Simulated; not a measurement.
# DyIn, PBE: a self-consistent calculation at fixed positions

Program: an electronic-structure code (development build), plane waves with its own PAW datasets. The cell is a known structure type with other elements put in, at an estimated volume. It was generated, and needn't be a real material.

## Input

Lengths are in Å, energies in eV and positions fractional. Keys for the starting density, mixing and convergence are left out.

```yaml
crystal:
  lattice:
    - [0.0, 3.151371, 3.151371]
    - [3.151371, 0.0, 3.151371]
    - [3.151371, 3.151371, 0.0]
  atoms:
    - { symbol: Dy, position: [0.5, 0.5, 0.5] }
    - { symbol: In, position: [0.0, 0.0, 0.0] }
kpoints:
  mp_grid: { grid: [5, 5, 5], shift: [0.0, 0.0, 0.0] }
magnetization:
  spin_polarized: false
scf:
  occupations: { method: fermi_dirac }
  lower_state_search: "off"
hamiltonian:
  pseudopotentials: { kind: paw }
  xc: pbe
basis:
  ecutwfc: 420
```

## Result

- Free energy: -16199.9612 eV per cell, -8099.9806 eV per atom (its zero depends on the PAW datasets)
- Energy extrapolated to zero smearing: -16199.5570 eV per cell
- Valence electrons: 33
- k-points at the start of the run: 10
- Spin: not polarised

Electrons near each atom are the smooth valence density's integral over a sphere (radii in Å: Dy 1.40, In 1.40). The spheres may overlap, only waves up to 11 Å⁻¹ are summed, and the values aren't ionic charges.

| Atom | Electrons |
|---|---|
| Dy 1 | 17.84 |
| In 2 | 11.55 |

Long-wave Fourier components of the smooth valence density, as its integral over the cell times exp(-iG·r), in electrons:

| h k l | d, Å | Re | Im |
|---|---|---|---|
| 0 0 1 | 3.639 | -5.47 | 0.00 |
| 0 1 0 | 3.639 | -5.47 | 0.00 |
| 1 0 0 | 3.639 | -5.47 | 0.00 |
| 1 1 1 | 3.639 | -5.47 | 0.00 |
| 0 1 1 | 3.151 | 20.9 | 0.00 |
| 1 0 1 | 3.151 | 20.9 | 0.00 |
| 1 1 0 | 3.151 | 20.9 | 0.00 |
| 0 1 -1 | 2.228 | 15.4 | 0.00 |
| 1 0 -1 | 2.228 | 15.4 | 0.00 |
| 1 1 2 | 2.228 | 15.4 | 0.00 |
| 1 2 1 | 2.228 | 15.4 | 0.00 |
| 1 -1 0 | 2.228 | 15.4 | 0.00 |
| 2 1 1 | 2.228 | 15.4 | 0.00 |
| 0 1 2 | 1.900 | -3.85 | 0.00 |

This state isn't known to be the ground state.
